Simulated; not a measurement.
# Ti4P4, r2SCAN: a self-consistent calculation at fixed positions

Program: an electronic-structure code (development build), plane waves with its own PAW datasets. The cell is disordered. It was generated, and needn't be a real material.

## Input

Lengths are in Å, energies in eV and positions fractional. Keys for the starting density, mixing and convergence are left out.

```yaml
crystal:
  lattice:
    - [4.846958, -0.565856, -0.306099]
    - [1.216603, 5.099649, 0.227046]
    - [-0.394815, 0.248235, 5.079644]
  atoms:
    - { symbol: Ti, position: [0.684349, 0.654721, 0.079756] }
    - { symbol: Ti, position: [0.198023, 0.916717, 0.772886] }
    - { symbol: Ti, position: [0.212394, 0.384897, 0.070732] }
    - { symbol: Ti, position: [0.713586, 0.158638, 0.928865] }
    - { symbol: P, position: [0.220627, 0.364867, 0.571654] }
    - { symbol: P, position: [0.27938, 0.936051, 0.298413] }
    - { symbol: P, position: [0.772555, 0.010003, 0.422011] }
    - { symbol: P, position: [0.642742, 0.410954, 0.495358] }
kpoints:
  mp_grid: { grid: [4, 4, 4], shift: [0.5, 0.0, 0.0] }
magnetization:
  spin_polarized: false
scf:
  occupations: { method: fermi_dirac }
  lower_state_search: "off"
hamiltonian:
  pseudopotentials: { kind: paw }
  xc: r2scan
basis:
  ecutwfc: 500
```

## Result

- Free energy: -13055.4813 eV per cell, -1631.9352 eV per atom (its zero depends on the PAW datasets)
- Energy extrapolated to zero smearing: -13055.3581 eV per cell
- Valence electrons: 68
- k-points at the start of the run: 32
- Spin: not polarised

Electrons near each atom are the smooth valence density's integral over a sphere (radii in Å: Ti 1.40, P 1.39). The spheres may overlap, only waves up to 11 Å⁻¹ are summed, and the values aren't ionic charges.

| Atom | Electrons |
|---|---|
| Ti 1 | 10.97 |
| Ti 2 | 11.02 |
| Ti 3 | 11.02 |
| Ti 4 | 11.07 |
| P 5 | 4.81 |
| P 6 | 4.64 |
| P 7 | 4.84 |
| P 8 | 4.97 |

Long-wave Fourier components of the smooth valence density, as its integral over the cell times exp(-iG·r), in electrons:

| h k l | d, Å | Re | Im |
|---|---|---|---|
| 0 1 0 | 5.192 | 2.41 | -5.15 |
| 0 0 1 | 5.027 | 17.0 | 1.52 |
| 1 0 0 | 4.799 | -2.28 | -0.98 |
| 0 1 1 | 3.787 | -2.41 | 8.39 |
| 1 0 -1 | 3.774 | -6.14 | 1.24 |
| 1 1 0 | 3.770 | 2.15 | -1.41 |
| 0 1 -1 | 3.458 | -5.22 | -11.9 |
| 1 -1 0 | 3.320 | 3.06 | 0.34 |
| 1 0 1 | 3.231 | 2.55 | 7.08 |
| 1 1 -1 | 3.100 | -4.18 | -9.87 |
| 1 -1 -1 | 3.008 | -4.99 | 13.2 |
| 1 1 1 | 2.939 | -3.99 | 11.7 |
| 0 2 0 | 2.596 | 1.56 | 3.27 |
| 1 -1 1 | 2.582 | 8.19 | -2.50 |

This state isn't known to be the ground state.
